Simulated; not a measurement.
# Sb2Cd2Br2Se4, PBEsol with spin-orbit coupling: a self-consistent calculation at fixed positions

Program: an electronic-structure code (development build), plane waves with its own PAW datasets. The cell is a known structure type with other elements put in, at an estimated volume. It was generated, and needn't be a real material.

## Input

Lengths are in Å, energies in eV and positions fractional. Keys for the starting density, mixing and convergence are left out.

```yaml
crystal:
  lattice:
    - [0.0, 4.079525, 0.0]
    - [6.713418, -2.039762, 0.0]
    - [0.194221, 0.0, -10.024143]
  atoms:
    - { symbol: Sb, position: [0.28673, 0.57346, 0.31185] }
    - { symbol: Sb, position: [0.71327, 0.42654, 0.68815] }
    - { symbol: Cd, position: [0.0, 0.0, 0.0] }
    - { symbol: Cd, position: [0.0, 0.0, 0.5] }
    - { symbol: Br, position: [0.36487, 0.72974, 0.92411] }
    - { symbol: Br, position: [0.63513, 0.27026, 0.07589] }
    - { symbol: Se, position: [0.35424, 0.70848, 0.54971] }
    - { symbol: Se, position: [0.64576, 0.29152, 0.45029] }
    - { symbol: Se, position: [0.91539, 0.83078, 0.25877] }
    - { symbol: Se, position: [0.08461, 0.16922, 0.74123] }
kpoints:
  mp_grid: { grid: [5, 3, 2], shift: [0.0, 0.0, 0.0] }
magnetization:
  noncollinear: true
  spin_orbit: true
scf:
  occupations: { method: cold, width: 0.1188 }
hamiltonian:
  pseudopotentials: { kind: paw_fr }
  xc: pbesol
basis:
  ecutwfc: 420
```

## Result

- Free energy: -56370.0940 eV per cell, -5637.0094 eV per atom (its zero depends on the PAW datasets)
- Energy extrapolated to zero smearing: -56370.0940 eV per cell
- Valence electrons: 148
- k-points at the start of the run: 16
- Spin: spinor wavefunctions, with every site's spin moment under 0.01 μB

Electrons near each atom are the smooth valence density's integral over a sphere (radii in Å: Sb 1.40, Cd 1.40, Br 1.40, Se 1.40). The spheres may overlap, only waves up to 11 Å⁻¹ are summed, and the values aren't ionic charges.

| Atom | Electrons |
|---|---|
| Sb 1 | 12.95 |
| Sb 2 | 12.95 |
| Cd 3 | 18.56 |
| Cd 4 | 18.65 |
| Br 5 | 6.01 |
| Br 6 | 6.01 |
| Se 7 | 15.01 |
| Se 8 | 15.01 |
| Se 9 | 15.00 |
| Se 10 | 15.00 |

Long-wave Fourier components of the smooth valence density, as its integral over the cell times exp(-iG·r), in electrons:

| h k l | d, Å | Re | Im |
|---|---|---|---|
| 0 0 1 | 10.024 | -30.0 | 0.00 |
| 0 1 0 | 6.712 | 18.0 | 0.00 |
| 0 1 1 | 5.628 | 34.8 | 0.00 |
| 0 1 -1 | 5.528 | -8.09 | 0.00 |
| 0 0 2 | 5.012 | 18.0 | 0.00 |
| 0 1 2 | 4.054 | 25.1 | 0.00 |
| 0 1 -2 | 3.979 | 28.4 | 0.00 |
| 1 0 0 | 3.903 | 27.0 | 0.00 |
| 1 -1 0 | 3.903 | 27.0 | 0.00 |
| 1 0 1 | 3.644 | 12.7 | 0.00 |
| 1 -1 -1 | 3.644 | 12.7 | 0.00 |
| 1 0 -1 | 3.630 | 7.44 | 0.00 |
| 1 -1 1 | 3.630 | 7.44 | 0.00 |
| 0 2 0 | 3.356 | 1.16 | 0.00 |

This state isn't known to be the ground state.
